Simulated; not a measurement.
# Br6Li2, PBE: a self-consistent calculation at fixed positions

Program: an electronic-structure code (development build), plane waves with its own PAW datasets. The cell is a known structure type with other elements put in, then strained and with its atoms displaced. It was generated, and needn't be a real material.

## Input

Lengths are in Å, energies in eV and positions fractional. Keys for the starting density, mixing and convergence are left out.

```yaml
crystal:
  lattice:
    - [6.376567, 0.039206, 9.0e-05]
    - [3.217707, 5.567907, -0.040379]
    - [3.18145, 1.821901, 6.198561]
  atoms:
    - { symbol: Br, position: [0.071322, 0.944216, 0.770697] }
    - { symbol: Br, position: [0.912995, 0.081697, 0.249725] }
    - { symbol: Br, position: [0.268887, 0.411915, 0.25473] }
    - { symbol: Br, position: [0.737672, 0.570843, 0.753124] }
    - { symbol: Li, position: [0.345751, 0.844758, 0.988583] }
    - { symbol: Li, position: [0.659017, 0.188956, 0.000575] }
    - { symbol: Br, position: [0.592503, 0.74768, 0.245417] }
    - { symbol: Br, position: [0.422892, 0.235499, 0.743748] }
kpoints:
  mp_grid: { grid: [4, 4, 3], shift: [0.0, 0.0, 0.0] }
magnetization:
  spin_polarized: false
scf:
  occupations: { method: fermi_dirac }
  lower_state_search: "off"
hamiltonian:
  pseudopotentials: { kind: paw }
  xc: pbe
basis:
  ecutwfc: 420
```

## Result

- Free energy: -17111.3695 eV per cell, -2138.9212 eV per atom (its zero depends on the PAW datasets)
- Energy extrapolated to zero smearing: -17111.1305 eV per cell
- Valence electrons: 48
- k-points at the start of the run: 26
- Spin: not polarised

Electrons near each atom are the smooth valence density's integral over a sphere (radii in Å: Br 1.40, Li 1.40). The spheres may overlap, only waves up to 11 Å⁻¹ are summed, and the values aren't ionic charges.

| Atom | Electrons |
|---|---|
| Br 1 | 5.88 |
| Br 2 | 5.85 |
| Br 3 | 5.86 |
| Br 4 | 5.88 |
| Li 5 | 2.83 |
| Li 6 | 2.89 |
| Br 7 | 5.84 |
| Br 8 | 5.86 |

Long-wave Fourier components of the smooth valence density, as its integral over the cell times exp(-iG·r), in electrons:

| h k l | d, Å | Re | Im |
|---|---|---|---|
| 0 0 1 | 6.212 | 5.63 | 0.13 |
| 0 1 0 | 5.339 | 2.91 | -1.49 |
| 1 1 1 | 5.310 | 4.66 | -0.60 |
| 1 0 0 | 5.269 | -3.46 | 0.96 |
| 1 1 0 | 4.792 | 2.80 | -0.73 |
| 1 0 1 | 4.748 | -1.86 | 0.25 |
| 0 1 1 | 4.736 | 3.59 | 1.04 |
| 0 1 -1 | 3.594 | 1.71 | -0.23 |
| 1 1 2 | 3.553 | 1.90 | 1.28 |
| 1 0 -1 | 3.546 | -1.75 | 0.12 |
| 1 2 1 | 3.215 | -5.69 | -0.99 |
| 2 1 1 | 3.188 | 4.52 | 0.19 |
| 1 -1 0 | 3.183 | 6.39 | -0.43 |
| 1 1 -1 | 3.109 | 1.17 | -0.75 |

This state isn't known to be the ground state.
